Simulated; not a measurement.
# Sr5N10C5Y4Si8Pt8, a composed functional: a self-consistent calculation at fixed positions

Program: an electronic-structure code (development build), plane waves with its own PAW datasets. The cell is a stack of two films. It was generated, and needn't be a real material.

## Input

Lengths are in Å, energies in eV and positions fractional. Keys for the starting density, mixing and convergence are left out.

```yaml
crystal:
  lattice:
    - [4.101196, 0.015042, 0.018447]
    - [2.069956, 5.284459, 0.028503]
    - [0.149455, 0.121368, 33.485278]
  atoms:
    - { symbol: Sr, position: [0.240401, 0.478112, 0.018941] }
    - { symbol: Sr, position: [0.823692, 0.314613, 0.118882] }
    - { symbol: Sr, position: [0.38157, 0.177317, 0.212727] }
    - { symbol: Sr, position: [0.018913, 0.017457, 0.31425] }
    - { symbol: Sr, position: [0.54281, 0.896558, 0.411015] }
    - { symbol: "N", position: [0.410006, 0.144592, 0.078565] }
    - { symbol: "N", position: [0.996067, 0.001299, 0.172648] }
    - { symbol: "N", position: [0.5462, 0.844877, 0.272312] }
    - { symbol: "N", position: [0.136826, 0.695322, 0.370546] }
    - { symbol: "N", position: [0.735801, 0.546322, 0.468178] }
    - { symbol: "N", position: [0.673586, 0.65566, 0.059763] }
    - { symbol: "N", position: [0.206608, 0.528864, 0.161462] }
    - { symbol: "N", position: [0.80806, 0.391626, 0.254944] }
    - { symbol: "N", position: [0.366414, 0.228841, 0.35506] }
    - { symbol: "N", position: [0.962438, 0.068749, 0.451642] }
    - { symbol: C, position: [0.50667, 0.930446, 0.069108] }
    - { symbol: C, position: [0.067375, 0.781729, 0.167225] }
    - { symbol: C, position: [0.663309, 0.611469, 0.262545] }
    - { symbol: C, position: [0.241229, 0.456731, 0.362292] }
    - { symbol: C, position: [0.819497, 0.306023, 0.46103] }
    - { symbol: "Y", position: [0.810781, 0.084076, 0.539997] }
    - { symbol: "Y", position: [0.647732, 0.39786, 0.662155] }
    - { symbol: "Y", position: [0.506713, 0.701579, 0.783408] }
    - { symbol: "Y", position: [0.346912, 0.003414, 0.906622] }
    - { symbol: Si, position: [0.105532, 0.463671, 0.587594] }
    - { symbol: Si, position: [0.97605, 0.759265, 0.705285] }
    - { symbol: Si, position: [0.818728, 0.073311, 0.825484] }
    - { symbol: Si, position: [0.655092, 0.386088, 0.949] }
    - { symbol: Si, position: [0.329411, 0.026137, 0.61482] }
    - { symbol: Si, position: [0.170014, 0.346669, 0.739771] }
    - { symbol: Si, position: [0.021779, 0.649219, 0.859018] }
    - { symbol: Si, position: [0.894612, 0.951851, 0.981413] }
    - { symbol: Pt, position: [0.094789, 0.494885, 0.508285] }
    - { symbol: Pt, position: [0.92737, 0.83268, 0.631861] }
    - { symbol: Pt, position: [0.781199, 0.134944, 0.751475] }
    - { symbol: Pt, position: [0.624237, 0.43101, 0.873023] }
    - { symbol: Pt, position: [0.534406, 0.654692, 0.56931] }
    - { symbol: Pt, position: [0.361662, 0.967535, 0.692612] }
    - { symbol: Pt, position: [0.233594, 0.272035, 0.81081] }
    - { symbol: Pt, position: [0.078776, 0.592106, 0.934738] }
kpoints:
  mp_grid: { grid: [5, 4, 1], shift: [0.5, 0.5, 0.5] }
magnetization:
  spin_polarized: false
scf:
  occupations: { method: fermi_dirac, width: 0.0211 }
  lower_state_search: "off"
hamiltonian:
  pseudopotentials: { kind: paw }
  xc:
    exchange: { pbe: { weight: 1.0, kappa: 0.723, mu: 0.255 } }
    correlation: pbe
basis:
  ecutwfc: 420
```

## Result

- Free energy: -144149.5818 eV per cell, -3603.7395 eV per atom (its zero depends on the PAW datasets)
- Energy extrapolated to zero smearing: -144149.5760 eV per cell
- Valence electrons: 340
- k-points at the start of the run: 10
- Spin: not polarised

Electrons near each atom are the smooth valence density's integral over a sphere (radii in Å: Sr 1.40, N 1.02, C 1.06, Y 1.40, Si 1.40, Pt 1.40). The spheres may overlap, only waves up to 11 Å⁻¹ are summed, and the values aren't ionic charges.

| Atom | Electrons |
|---|---|
| Sr 1 | 8.16 |
| Sr 2 | 8.06 |
| Sr 3 | 8.05 |
| Sr 4 | 8.06 |
| Sr 5 | 8.04 |
| N 6 | 5.42 |
| N 7 | 5.45 |
| N 8 | 5.25 |
| N 9 | 5.20 |
| N 10 | 5.26 |
| N 11 | 4.85 |
| N 12 | 5.08 |
| N 13 | 5.37 |
| N 14 | 5.33 |
| N 15 | 5.13 |
| C 16 | 4.74 |
| C 17 | 5.02 |
| C 18 | 5.20 |
| C 19 | 5.03 |
| C 20 | 4.84 |
| Y 21 | 8.71 |
| Y 22 | 8.80 |
| Y 23 | 8.82 |
| Y 24 | 8.79 |
| Si 25 | 3.81 |
| Si 26 | 3.86 |
| Si 27 | 3.87 |
| Si 28 | 3.72 |
| Si 29 | 3.80 |
| Si 30 | 3.90 |
| Si 31 | 3.71 |
| Si 32 | 3.20 |
| Pt 33 | 17.06 |
| Pt 34 | 17.29 |
| Pt 35 | 17.28 |
| Pt 36 | 17.22 |
| Pt 37 | 17.17 |
| Pt 38 | 17.23 |
| Pt 39 | 17.31 |
| Pt 40 | 17.30 |

Long-wave Fourier components of the smooth valence density, as its integral over the cell times exp(-iG·r), in electrons:

| h k l | d, Å | Re | Im |
|---|---|---|---|
| 0 0 1 | 33.484 | -14.4 | 64.7 |
| 0 0 2 | 16.742 | -9.36 | -2.17 |
| 0 0 3 | 11.161 | -14.9 | 15.8 |
| 0 0 4 | 8.371 | -6.03 | -0.92 |
| 0 0 5 | 6.697 | -14.1 | 9.07 |
| 0 0 6 | 5.581 | -5.56 | -4.55 |
| 0 1 0 | 5.277 | -12.3 | -4.94 |
| 0 1 1 | 5.218 | -13.8 | -19.3 |
| 0 1 -1 | 5.207 | -16.4 | -19.0 |
| 0 1 2 | 5.043 | -25.2 | 6.89 |
| 0 1 -2 | 5.022 | -61.3 | 41.7 |
| 0 1 3 | 4.784 | 3.00 | 3.26 |
| 0 0 7 | 4.783 | -22.3 | 0.24 |
| 0 1 -3 | 4.757 | 58.3 | 60.3 |

This state isn't known to be the ground state.
